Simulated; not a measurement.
# Ti2H7NaBe, PBE: a self-consistent calculation at fixed positions

Program: an electronic-structure code (development build), plane waves with its own PAW datasets. The cell is a stack of two films. It was generated, and needn't be a real material.

## Input

Lengths are in Å, energies in eV and positions fractional. Keys for the starting density, mixing and convergence are left out.

```yaml
crystal:
  lattice:
    - [3.187402, -0.068564, -0.062583]
    - [-0.068564, 3.115723, -0.017688]
    - [-0.155969, -0.044081, 7.767982]
  atoms:
    - { symbol: Ti, position: [0.151656, 0.393799, 0.070828] }
    - { symbol: Ti, position: [0.639073, 0.89982, 0.331909] }
    - { symbol: H, position: [0.13904, 0.924138, 0.201501] }
    - { symbol: H, position: [0.639753, 0.418203, 0.454485] }
    - { symbol: H, position: [0.662773, 0.37653, 0.204904] }
    - { symbol: H, position: [0.129151, 0.894956, 0.475826] }
    - { symbol: Na, position: [0.863866, 0.781407, 0.674288] }
    - { symbol: Be, position: [0.337883, 0.23411, 0.884018] }
    - { symbol: H, position: [0.86009, 0.254009, 0.860832] }
    - { symbol: H, position: [0.345472, 0.766605, 0.848408] }
    - { symbol: H, position: [0.381217, 0.264705, 0.662413] }
kpoints:
  mp_grid: { grid: [6, 6, 3], shift: [0.5, 0.0, 0.5] }
magnetization:
  spin_polarized: false
scf:
  occupations: { method: fermi_dirac }
  lower_state_search: "off"
hamiltonian:
  pseudopotentials: { kind: paw }
  xc: pbe
basis:
  ecutwfc: 420
```

## Result

- Free energy: -6686.4189 eV per cell, -607.8563 eV per atom (its zero depends on the PAW datasets)
- Energy extrapolated to zero smearing: -6686.3635 eV per cell
- Valence electrons: 42
- k-points at the start of the run: 54
- Spin: not polarised

Electrons near each atom are the smooth valence density's integral over a sphere (radii in Å: Ti 1.40, H 0.66, Na 1.40, Be 1.31). The spheres may overlap, only waves up to 11 Å⁻¹ are summed, and the values aren't ionic charges.

| Atom | Electrons |
|---|---|
| Ti 1 | 11.52 |
| Ti 2 | 11.23 |
| H 3 | 0.77 |
| H 4 | 0.71 |
| H 5 | 0.76 |
| H 6 | 0.69 |
| Na 7 | 8.71 |
| Be 8 | 3.73 |
| H 9 | 0.73 |
| H 10 | 0.70 |
| H 11 | 0.64 |

Long-wave Fourier components of the smooth valence density, as its integral over the cell times exp(-iG·r), in electrons:

| h k l | d, Å | Re | Im |
|---|---|---|---|
| 0 0 1 | 7.763 | 1.25 | -5.56 |
| 0 0 2 | 3.881 | -3.72 | -3.66 |
| 1 0 0 | 3.183 | 3.33 | 3.56 |
| 0 1 0 | 3.113 | 1.50 | 4.73 |
| 1 0 -1 | 2.987 | 5.31 | -16.0 |
| 1 0 1 | 2.905 | 2.79 | -4.96 |
| 0 1 -1 | 2.902 | -5.01 | -7.89 |
| 0 1 1 | 2.877 | -11.4 | -10.6 |
| 0 0 3 | 2.588 | 11.5 | -6.13 |
| 1 0 -2 | 2.511 | 6.69 | 1.07 |
| 0 1 -2 | 2.444 | -4.98 | -14.1 |
| 1 0 2 | 2.414 | -2.03 | -16.9 |
| 0 1 2 | 2.414 | -7.50 | -0.53 |
| 1 -1 0 | 2.276 | 4.86 | 6.28 |

This state isn't known to be the ground state.
